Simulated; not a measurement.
# Ag2GeNd, PBEsol with spin-orbit coupling: a self-consistent calculation at fixed positions

Program: an electronic-structure code (development build), plane waves with its own PAW datasets. The cell is a known structure type with other elements put in, then strained and with its atoms displaced. It was generated, and needn't be a real material.

## Input

Lengths are in Å, energies in eV and positions fractional. Keys for the starting density, mixing and convergence are left out.

```yaml
crystal:
  lattice:
    - [-0.04105, 3.467266, 3.622037]
    - [3.529375, 0.048631, 3.532355]
    - [3.599008, 3.447217, -0.021002]
  atoms:
    - { symbol: Ag, position: [0.281768, 0.270234, 0.218373] }
    - { symbol: Ag, position: [0.770172, 0.719482, 0.742069] }
    - { symbol: Ge, position: [0.476107, 0.534521, 0.490714] }
    - { symbol: Nd, position: [0.044757, 0.02997, 0.995739], spin: 3, spin_axis: [-0.0584, 0.7162, -0.69545] }
kpoints:
  mp_grid: { grid: [4, 5, 5], shift: [0.5, 0.5, 0.0] }
magnetization:
  noncollinear: true
  spin_orbit: true
scf:
  occupations: { method: fermi_dirac, width: 0.0463 }
hamiltonian:
  pseudopotentials: { kind: paw_fr }
  xc: pbesol
basis:
  ecutwfc: 420
```

## Result

- Free energy: -26545.8447 eV per cell, -6636.4612 eV per atom (its zero depends on the PAW datasets)
- Energy extrapolated to zero smearing: -26545.8233 eV per cell
- Valence electrons: 66
- k-points at the start of the run: 100
- Spin: spinor wavefunctions
- Total spin moment of the cell: about (-2.2, 2.7, 0.2) μB

Electrons near each atom are the smooth valence density's integral over a sphere (radii in Å: Ag 1.40, Ge 1.40, Nd 1.40). The spheres may overlap, only waves up to 11 Å⁻¹ are summed, and the values aren't ionic charges. The spin moments are the program's own, under a smooth weight round each atom that overlaps its neighbours', so an atom can show some of a neighbour's spin and they needn't add up to the total.

| Atom | Electrons | Spin moment (x, y, z), μB |
|---|---|---|
| Ag 1 | 18.06 | -0.01, 0.02, 0.00 |
| Ag 2 | 18.09 | -0.01, 0.02, 0.00 |
| Ge 3 | 12.67 | 0.00, 0.01, 0.00 |
| Nd 4 | 11.61 | -1.91, 2.35, 0.20 |

Long-wave Fourier components of the smooth valence density, as its integral over the cell times exp(-iG·r), in electrons:

| h k l | d, Å | Re | Im |
|---|---|---|---|
| 1 0 0 | 4.135 | -3.54 | -4.03 |
| 0 0 1 | 4.104 | 0.00 | -0.15 |
| 1 1 1 | 4.076 | 0.49 | -3.77 |
| 0 1 0 | 4.000 | -6.96 | 0.58 |
| 1 1 0 | 3.586 | -9.79 | -0.74 |
| 0 1 1 | 3.583 | -9.45 | -7.37 |
| 1 0 1 | 3.432 | -10.0 | 1.27 |
| 1 0 -1 | 2.575 | 34.9 | -7.08 |
| 2 1 1 | 2.504 | 33.3 | -5.75 |
| 1 2 1 | 2.496 | 33.1 | -4.32 |
| 1 1 2 | 2.489 | 34.5 | 0.94 |
| 1 -1 0 | 2.468 | 33.5 | -1.55 |
| 0 1 -1 | 2.455 | 33.4 | -5.22 |
| 2 1 0 | 2.182 | -0.72 | -4.62 |

This state isn't known to be the ground state. An open f shell has many self-consistent states, and a run often ends in a higher one.
